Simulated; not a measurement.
# LiCs2F6Ga, PBE: a self-consistent calculation at fixed positions

Program: an electronic-structure code (development build), plane waves with its own PAW datasets. The cell is strained, with displaced atoms. It was generated, and needn't be a real material.

## Input

Lengths are in Å, energies in eV and positions fractional. Keys for the starting density, mixing and convergence are left out.

```yaml
crystal:
  lattice:
    - [3.100534, 5.214122, -0.096001]
    - [-3.135538, 5.234331, -0.032886]
    - [-0.051369, -0.060564, 5.081306]
  atoms:
    - { symbol: Li, position: [0.976204, 0.041096, 0.552247] }
    - { symbol: Cs, position: [0.355459, 0.362182, 0.266795] }
    - { symbol: Cs, position: [0.683535, 0.643433, 0.695144] }
    - { symbol: F, position: [0.120141, 0.162965, 0.758436] }
    - { symbol: F, position: [0.695326, 0.125671, 0.742264] }
    - { symbol: F, position: [0.126553, 0.71882, 0.740356] }
    - { symbol: F, position: [0.244774, 0.864775, 0.207695] }
    - { symbol: F, position: [0.861022, 0.847552, 0.202056] }
    - { symbol: F, position: [0.836213, 0.311586, 0.240422] }
    - { symbol: Ga, position: [0.997413, 0.015241, 0.021699] }
kpoints:
  mp_grid: { grid: [4, 4, 4], shift: [0.5, 0.0, 0.0] }
magnetization:
  spin_polarized: false
scf:
  occupations: { method: gaussian, width: 0.029 }
  lower_state_search: "off"
hamiltonian:
  pseudopotentials: { kind: paw }
  xc: pbe
basis:
  ecutwfc: 420
```

## Result

- Free energy: -20189.2520 eV per cell, -2018.9252 eV per atom (its zero depends on the PAW datasets)
- Energy extrapolated to zero smearing: -20189.2520 eV per cell
- Valence electrons: 76
- k-points at the start of the run: 32
- Spin: not polarised

Electrons near each atom are the smooth valence density's integral over a sphere (radii in Å: Li 1.40, Cs 1.40, F 0.96, Ga 1.40). The spheres may overlap, only waves up to 11 Å⁻¹ are summed, and the values aren't ionic charges.

| Atom | Electrons |
|---|---|
| Li 1 | 4.30 |
| Cs 2 | 6.72 |
| Cs 3 | 6.71 |
| F 4 | 6.73 |
| F 5 | 6.70 |
| F 6 | 6.70 |
| F 7 | 6.87 |
| F 8 | 6.73 |
| F 9 | 6.71 |
| Ga 10 | 13.72 |

Long-wave Fourier components of the smooth valence density, as its integral over the cell times exp(-iG·r), in electrons:

| h k l | d, Å | Re | Im |
|---|---|---|---|
| 0 1 0 | 5.370 | 18.0 | -1.09 |
| 1 0 0 | 5.338 | 22.2 | 2.43 |
| 1 1 0 | 5.223 | 21.8 | 1.41 |
| 0 0 1 | 5.079 | 9.65 | -0.41 |
| 1 0 -1 | 3.736 | 10.7 | -1.15 |
| 0 1 1 | 3.700 | 11.6 | 1.59 |
| 1 1 -1 | 3.687 | 8.87 | 3.29 |
| 0 1 -1 | 3.681 | 10.2 | -0.21 |
| 1 0 1 | 3.626 | 9.62 | -1.33 |
| 1 1 1 | 3.598 | 8.90 | -3.58 |
| 1 -1 0 | 3.118 | 8.70 | -1.57 |
| 1 2 0 | 3.049 | 6.14 | 0.43 |
| 2 1 0 | 3.031 | 9.16 | -5.16 |
| 0 2 0 | 2.685 | -4.39 | -0.57 |

This state isn't known to be the ground state.
